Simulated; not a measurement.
# Ni2, PBE: a self-consistent calculation at fixed positions

Program: an electronic-structure code (development build), plane waves with its own PAW datasets. The cell is a known structure type with other elements put in, at an estimated volume. It was generated, and needn't be a real material.

## Input

Lengths are in Å, energies in eV and positions fractional. Keys for the starting density, mixing and convergence are left out.

```yaml
crystal:
  lattice:
    - [0.0, 1.709414, 1.709414]
    - [1.709414, 0.0, 1.709414]
    - [3.418828, 3.418828, 0.0]
  atoms:
    - { symbol: Ni, position: [0.0, 0.0, 0.0], spin: 1.9, spin_axis: [0.0, 0.0, 1.0] }
    - { symbol: Ni, position: [0.0, 0.0, 0.5], spin: 1.9, spin_axis: [0.49822, 0.0, 0.86705] }
kpoints:
  mp_grid: { grid: [9, 9, 5], shift: [0.5, 0.5, 0.5] }
magnetization:
  noncollinear: true
  spin_orbit: false
scf:
  occupations: { method: fermi_dirac }
hamiltonian:
  pseudopotentials: { kind: paw }
  xc: pbe
basis:
  ecutwfc: 420
```

## Result

The moments were held by a constraint that the input above leaves out: spin_locking {"lock_directions": true}.

- Free energy: -11679.3734 eV per cell, -5839.6867 eV per atom (its zero depends on the PAW datasets)
- Energy extrapolated to zero smearing: -11679.3227 eV per cell
- Valence electrons: 36
- k-points at the start of the run: 115
- Spin: spinor wavefunctions
- Total spin moment of the cell: about (0.3, 0.0, 1.1) μB

Electrons near each atom are the smooth valence density's integral over a sphere (radii in Å: Ni 1.38). The spheres may overlap, only waves up to 11 Å⁻¹ are summed, and the values aren't ionic charges. The spin moments are the program's own, under a smooth weight round each atom that overlaps its neighbours', so an atom can show some of a neighbour's spin and they needn't add up to the total.

| Atom | Electrons | Spin moment (x, y, z), μB |
|---|---|---|
| Ni 1 | 18.21 | 0.01, 0.00, 0.60 |
| Ni 2 | 18.21 | 0.29, 0.00, 0.52 |

Long-wave Fourier components of the smooth valence density, as its integral over the cell times exp(-iG·r), in electrons:

| h k l | d, Å | Re | Im |
|---|---|---|---|
| 0 0 2 | 1.974 | 20.6 | 0.00 |
| 0 1 0 | 1.974 | 20.6 | 0.00 |
| 1 0 0 | 1.974 | 20.6 | 0.00 |
| 1 1 2 | 1.974 | 20.6 | 0.00 |
| 0 1 2 | 1.709 | 18.1 | 0.00 |
| 1 0 2 | 1.709 | 18.1 | 0.00 |
| 1 1 0 | 1.709 | 18.1 | 0.00 |
| 0 1 -2 | 1.209 | 11.4 | 0.00 |
| 1 0 -2 | 1.209 | 11.4 | 0.00 |
| 1 1 4 | 1.209 | 11.4 | 0.00 |
| 1 2 2 | 1.209 | 11.4 | 0.00 |
| 1 -1 0 | 1.209 | 11.4 | 0.00 |
| 2 1 2 | 1.209 | 11.4 | 0.00 |
| 0 1 4 | 1.031 | 8.27 | 0.00 |
